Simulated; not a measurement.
# Nb4Rh4Sn4, LDA with spin-orbit coupling: a self-consistent calculation at fixed positions

Program: an electronic-structure code (development build), plane waves with its own PAW datasets. The cell is a known structure type with other elements put in, at an estimated volume. It was generated, and needn't be a real material.

## Input

Lengths are in Å, energies in eV and positions fractional. Keys for the starting density, mixing and convergence are left out.

```yaml
crystal:
  lattice:
    - [6.780221, 0.0, 0.0]
    - [0.0, 4.048714, 0.0]
    - [0.0, 0.0, 7.753729]
  atoms:
    - { symbol: Nb, position: [0.01789, 0.25, 0.67656] }
    - { symbol: Nb, position: [0.48211, 0.75, 0.17656] }
    - { symbol: Nb, position: [0.51789, 0.25, 0.82344] }
    - { symbol: Nb, position: [0.98211, 0.75, 0.32344] }
    - { symbol: Rh, position: [0.15738, 0.25, 0.06922] }
    - { symbol: Rh, position: [0.34262, 0.75, 0.56922] }
    - { symbol: Rh, position: [0.65738, 0.25, 0.43078] }
    - { symbol: Rh, position: [0.84262, 0.75, 0.93078] }
    - { symbol: Sn, position: [0.27997, 0.25, 0.38311] }
    - { symbol: Sn, position: [0.22003, 0.75, 0.88311] }
    - { symbol: Sn, position: [0.77997, 0.25, 0.11689] }
    - { symbol: Sn, position: [0.72003, 0.75, 0.61689] }
kpoints:
  mp_grid: { grid: [3, 5, 3], shift: [0.5, 0.5, 0.5] }
magnetization:
  noncollinear: true
  spin_orbit: true
scf:
  occupations: { method: fermi_dirac }
hamiltonian:
  pseudopotentials: { kind: paw_fr }
  xc: lda
basis:
  ecutwfc: 420
```

## Result

- Free energy: -66424.9539 eV per cell, -5535.4128 eV per atom (its zero depends on the PAW datasets)
- Energy extrapolated to zero smearing: -66424.8173 eV per cell
- Valence electrons: 176
- k-points at the start of the run: 12
- Spin: spinor wavefunctions, with every site's spin moment under 0.01 μB

Electrons near each atom are the smooth valence density's integral over a sphere (radii in Å: Nb 1.40, Rh 1.40, Sn 1.40). The spheres may overlap, only waves up to 11 Å⁻¹ are summed, and the values aren't ionic charges.

| Atom | Electrons |
|---|---|
| Nb 1 | 11.14 |
| Nb 2 | 11.14 |
| Nb 3 | 11.14 |
| Nb 4 | 11.14 |
| Rh 5 | 16.50 |
| Rh 6 | 16.50 |
| Rh 7 | 16.50 |
| Rh 8 | 16.50 |
| Sn 9 | 12.82 |
| Sn 10 | 12.82 |
| Sn 11 | 12.82 |
| Sn 12 | 12.82 |

Long-wave Fourier components of the smooth valence density, as the integral over the cell of the density times exp(-iG·r), in electrons:

| h k l | d, Å | Re | Im |
|---|---|---|---|
| 1 0 1 | 5.104 | 17.0 | 0.00 |
| 1 0 -1 | 5.104 | 17.0 | 0.00 |
| 0 0 2 | 3.877 | 16.5 | 0.00 |
| 0 1 1 | 3.589 | -17.0 | 0.00 |
| 0 1 -1 | 3.589 | 17.0 | 0.00 |
| 2 0 0 | 3.390 | -22.5 | 0.00 |
| 1 0 2 | 3.365 | 2.38 | 0.00 |
| 1 0 -2 | 3.365 | -2.38 | 0.00 |
| 1 1 1 | 3.172 | -7.62 | 0.00 |
| 1 1 -1 | 3.172 | -7.62 | 0.00 |
| 1 -1 1 | 3.172 | 7.62 | 0.00 |
| 1 -1 -1 | 3.172 | 7.62 | 0.00 |
| 2 0 1 | 3.106 | -3.22 | 0.00 |
| 2 0 -1 | 3.106 | 3.22 | 0.00 |

This state isn't known to be the ground state.
